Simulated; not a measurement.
# Zr3Ir, HSE06: a self-consistent calculation at fixed positions

Program: an electronic-structure code (development build), plane waves with its own PAW datasets. The cell is a known structure type with other elements put in, at an estimated volume. It was generated, and needn't be a real material.

## Input

Lengths are in Å, energies in eV and positions fractional. Keys for the starting density, mixing and convergence are left out.

```yaml
crystal:
  lattice:
    - [4.224119, 0.0, 0.0]
    - [0.0, 4.224119, 0.0]
    - [0.0, 0.0, 4.224119]
  atoms:
    - { symbol: Zr, position: [0.0, 0.5, 0.5] }
    - { symbol: Zr, position: [0.5, 0.0, 0.5] }
    - { symbol: Zr, position: [0.5, 0.5, 0.0] }
    - { symbol: Ir, position: [0.0, 0.0, 0.0] }
kpoints:
  mp_grid: { grid: [3, 3, 3], shift: [0, 0, 0] }
magnetization:
  spin_polarized: false
scf:
  occupations: { method: fermi_dirac, width: 0.0185 }
hamiltonian:
  pseudopotentials: { kind: paw }
  xc: hse06
basis:
  ecutwfc: 420
```

## Result

The hybrid ran on the mesh above. Its free energy and density were then corrected to a 4×4×4 mesh, by adding the change that a PBE run showed between the two meshes.

- Free energy: -24496.0451 eV per cell, -6124.0113 eV per atom (its zero depends on the PAW datasets)
- Valence electrons: 53
- k-points at the start of the run: 4
- Spin: not polarised

Electrons near each atom are the smooth valence density's integral over a sphere (radii in Å: Zr 1.40, Ir 1.40). The spheres may overlap, only waves up to 11 Å⁻¹ are summed, and the values aren't ionic charges.

| Atom | Electrons |
|---|---|
| Zr 1 | 10.20 |
| Zr 2 | 10.20 |
| Zr 3 | 10.20 |
| Ir 4 | 16.04 |

Long-wave Fourier components of the smooth valence density, as the integral over the cell of the density times exp(-iG·r), in electrons:

| h k l | d, Å | Re | Im |
|---|---|---|---|
| 0 0 1 | 4.224 | 4.78 | 0.00 |
| 0 1 0 | 4.224 | 4.78 | 0.00 |
| 1 0 0 | 4.224 | 4.78 | 0.00 |
| 0 1 1 | 2.987 | 4.10 | 0.00 |
| 0 1 -1 | 2.987 | 4.10 | 0.00 |
| 1 0 1 | 2.987 | 4.10 | 0.00 |
| 1 0 -1 | 2.987 | 4.10 | 0.00 |
| 1 1 0 | 2.987 | 4.10 | 0.00 |
| 1 -1 0 | 2.987 | 4.10 | 0.00 |
| 1 1 1 | 2.439 | 21.0 | 0.00 |
| 1 1 -1 | 2.439 | 21.0 | 0.00 |
| 1 -1 1 | 2.439 | 21.0 | 0.00 |
| 1 -1 -1 | 2.439 | 21.0 | 0.00 |
| 0 0 2 | 2.112 | 16.5 | 0.00 |

This state isn't known to be the ground state.
